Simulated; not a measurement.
# La2O2S, PBE: a self-consistent calculation at fixed positions

Program: an electronic-structure code (development build), plane waves with its own PAW datasets. The cell is a known structure type with other elements put in, at an estimated volume. It was generated, and needn't be a real material.

## Input

Lengths are in Å, energies in eV and positions fractional. Keys for the starting density, mixing and convergence are left out.

```yaml
crystal:
  lattice:
    - [1.98458, 3.43739, 0.0]
    - [-1.98458, 3.43739, 0.0]
    - [0.0, 0.0, 6.947492]
  atoms:
    - { symbol: La, position: [0.3333, 0.3334, 0.29] }
    - { symbol: La, position: [0.6667, 0.6666, 0.71] }
    - { symbol: O, position: [0.3333, 0.3334, 0.62] }
    - { symbol: O, position: [0.6667, 0.6666, 0.38] }
    - { symbol: S, position: [0.0, 0.0, 0.0] }
kpoints:
  mp_grid: { grid: [5, 5, 3], shift: [0.0, 0.0, 0.0] }
magnetization:
  spin_polarized: false
scf:
  occupations: { method: fermi_dirac, width: 0.0318 }
  lower_state_search: "off"
hamiltonian:
  pseudopotentials: { kind: paw }
  xc: pbe
basis:
  ecutwfc: 420
```

## Result

- Free energy: -14547.7282 eV per cell, -2909.5456 eV per atom (its zero depends on the PAW datasets)
- Energy extrapolated to zero smearing: -14547.7282 eV per cell
- Valence electrons: 40
- k-points at the start of the run: 24
- Spin: not polarised

Electrons near each atom are the smooth valence density's integral over a sphere (radii in Å: La 1.40, O 0.95, S 1.32). The spheres may overlap, only waves up to 11 Å⁻¹ are summed, and the values aren't ionic charges.

| Atom | Electrons |
|---|---|
| La 1 | 8.34 |
| La 2 | 8.34 |
| O 3 | 5.73 |
| O 4 | 5.73 |
| S 5 | 5.39 |

Long-wave Fourier components of the smooth valence density, as its integral over the cell times exp(-iG·r), in electrons:

| h k l | d, Å | Re | Im |
|---|---|---|---|
| 0 0 1 | 6.947 | -7.45 | 0.00 |
| 0 0 2 | 3.474 | -4.84 | 0.00 |
| 0 1 0 | 3.437 | -6.70 | 0.00 |
| 1 1 0 | 3.437 | -6.69 | 0.00 |
| 1 0 0 | 3.437 | -6.69 | 0.00 |
| 0 1 1 | 3.081 | 5.74 | 0.00 |
| 0 1 -1 | 3.081 | 8.97 | 0.00 |
| 1 1 1 | 3.081 | 8.96 | 0.00 |
| 1 1 -1 | 3.081 | 5.74 | 0.00 |
| 1 0 1 | 3.081 | 5.74 | 0.00 |
| 1 0 -1 | 3.081 | 8.96 | 0.00 |
| 0 1 2 | 2.443 | -0.66 | 0.00 |
| 0 1 -2 | 2.443 | 8.19 | 0.00 |
| 1 1 2 | 2.443 | 8.19 | 0.00 |

This state isn't known to be the ground state.
